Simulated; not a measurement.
# TiK, a composed functional: a self-consistent calculation at fixed positions

Program: an electronic-structure code (development build), plane waves with its own PAW datasets. The cell is a known structure type with other elements put in, then strained and with its atoms displaced. It was generated, and needn't be a real material.

## Input

Lengths are in Å, energies in eV and positions fractional. Keys for the starting density, mixing and convergence are left out.

```yaml
crystal:
  lattice:
    - [3.825707, -0.037562, -0.045612]
    - [-0.037562, 3.777324, 0.059887]
    - [-0.045612, 0.059887, 3.746097]
  atoms:
    - { symbol: Ti, position: [0.540161, 0.515159, 0.534874] }
    - { symbol: K, position: [0.996818, 0.046196, 0.975735] }
kpoints:
  mp_grid: { grid: [5, 5, 5], shift: [0.0, 0.0, 0.0] }
magnetization:
  spin_polarized: false
scf:
  occupations: { method: fermi_dirac }
  lower_state_search: "off"
hamiltonian:
  pseudopotentials: { kind: paw }
  xc: { exchange: r2scan, correlation: pbesol }
basis:
  ecutwfc: 500
```

## Result

- Free energy: -4049.8557 eV per cell, -2024.9278 eV per atom (its zero depends on the PAW datasets)
- Energy extrapolated to zero smearing: -4049.8304 eV per cell
- Valence electrons: 21
- k-points at the start of the run: 63
- Spin: not polarised

Electrons near each atom are the smooth valence density's integral over a sphere (radii in Å: Ti 1.40, K 1.40). The spheres may overlap, only waves up to 11 Å⁻¹ are summed, and the values aren't ionic charges.

| Atom | Electrons |
|---|---|
| Ti 1 | 10.49 |
| K 2 | 8.00 |

Long-wave Fourier components of the smooth valence density, as its integral over the cell times exp(-iG·r), in electrons:

| h k l | d, Å | Re | Im |
|---|---|---|---|
| 1 0 0 | 3.824 | -2.24 | 2.22 |
| 0 1 0 | 3.775 | -2.69 | -0.89 |
| 0 0 1 | 3.744 | -2.34 | 2.69 |
| 1 -1 0 | 2.713 | 10.8 | 0.34 |
| 1 0 -1 | 2.708 | 11.1 | -0.81 |
| 0 1 1 | 2.701 | 10.7 | -2.66 |
| 1 1 0 | 2.661 | 10.4 | -3.40 |
| 1 0 1 | 2.644 | 10.1 | -2.17 |
| 0 1 -1 | 2.618 | 10.3 | -1.09 |
| 1 -1 -1 | 2.239 | -1.86 | 0.23 |
| 1 1 1 | 2.175 | -1.01 | 2.43 |
| 1 1 -1 | 2.163 | -2.08 | -0.74 |
| 1 -1 1 | 2.157 | -1.79 | 3.46 |
| 2 0 0 | 1.912 | 7.00 | -2.24 |

This state isn't known to be the ground state.
